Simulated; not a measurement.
# P2NdNi2, r2SCAN: a self-consistent calculation at fixed positions

Program: an electronic-structure code (development build), plane waves with its own PAW datasets. The cell is a known structure type with other elements put in, at an estimated volume. It was generated, and needn't be a real material.

## Input

Lengths are in Å, energies in eV and positions fractional. Keys for the starting density, mixing and convergence are left out.

```yaml
crystal:
  lattice:
    - [0.0, 3.993713, 0.0]
    - [3.993713, 0.0, 0.0]
    - [1.996857, 1.996857, -4.605091]
  atoms:
    - { symbol: P, position: [0.375, 0.375, 0.25] }
    - { symbol: P, position: [0.625, 0.625, 0.75] }
    - { symbol: Nd, position: [0.0, 0.0, 0.0] }
    - { symbol: Ni, position: [0.75, 0.25, 0.5] }
    - { symbol: Ni, position: [0.25, 0.75, 0.5] }
kpoints:
  mp_grid: { grid: [5, 5, 4], shift: [0.5, 0.5, 0.0] }
magnetization:
  spin_polarized: false
scf:
  occupations: { method: fermi_dirac }
  lower_state_search: standard
hamiltonian:
  pseudopotentials: { kind: paw }
  xc: r2scan
basis:
  ecutwfc: 500
```

## Result

- Free energy: -20556.7878 eV per cell, -4111.3576 eV per atom (its zero depends on the PAW datasets)
- Energy extrapolated to zero smearing: -20556.6166 eV per cell
- Valence electrons: 60
- k-points at the start of the run: 51 (the crystal's symmetry wasn't imposed)
- Spin: not polarised

Electrons near each atom are the smooth valence density's integral over a sphere (radii in Å: P 1.39, Nd 1.40, Ni 1.38). The spheres may overlap, only waves up to 11 Å⁻¹ are summed, and the values aren't ionic charges.

| Atom | Electrons |
|---|---|
| P 1 | 4.99 |
| P 2 | 4.99 |
| Nd 3 | 11.63 |
| Ni 4 | 18.07 |
| Ni 5 | 18.07 |

Long-wave Fourier components of the smooth valence density, as its integral over the cell times exp(-iG·r), in electrons:

| h k l | d, Å | Re | Im |
|---|---|---|---|
| 0 0 1 | 4.605 | -21.9 | 0.00 |
| 0 1 1 | 3.664 | 4.60 | 0.00 |
| 1 0 1 | 3.664 | 4.59 | 0.00 |
| 0 1 0 | 3.664 | 4.60 | 0.00 |
| 1 0 0 | 3.664 | 4.59 | 0.00 |
| 1 -1 0 | 2.824 | -17.5 | 0.00 |
| 1 1 1 | 2.824 | -17.5 | 0.00 |
| 0 1 2 | 2.434 | 6.14 | 0.00 |
| 1 0 2 | 2.434 | 6.14 | 0.00 |
| 0 1 -1 | 2.434 | 6.14 | 0.00 |
| 1 0 -1 | 2.434 | 6.14 | 0.00 |
| 1 1 2 | 2.407 | 28.8 | 0.00 |
| 1 -1 1 | 2.407 | 28.8 | 0.00 |
| 1 -1 -1 | 2.407 | 28.8 | 0.00 |

This state isn't known to be the ground state.
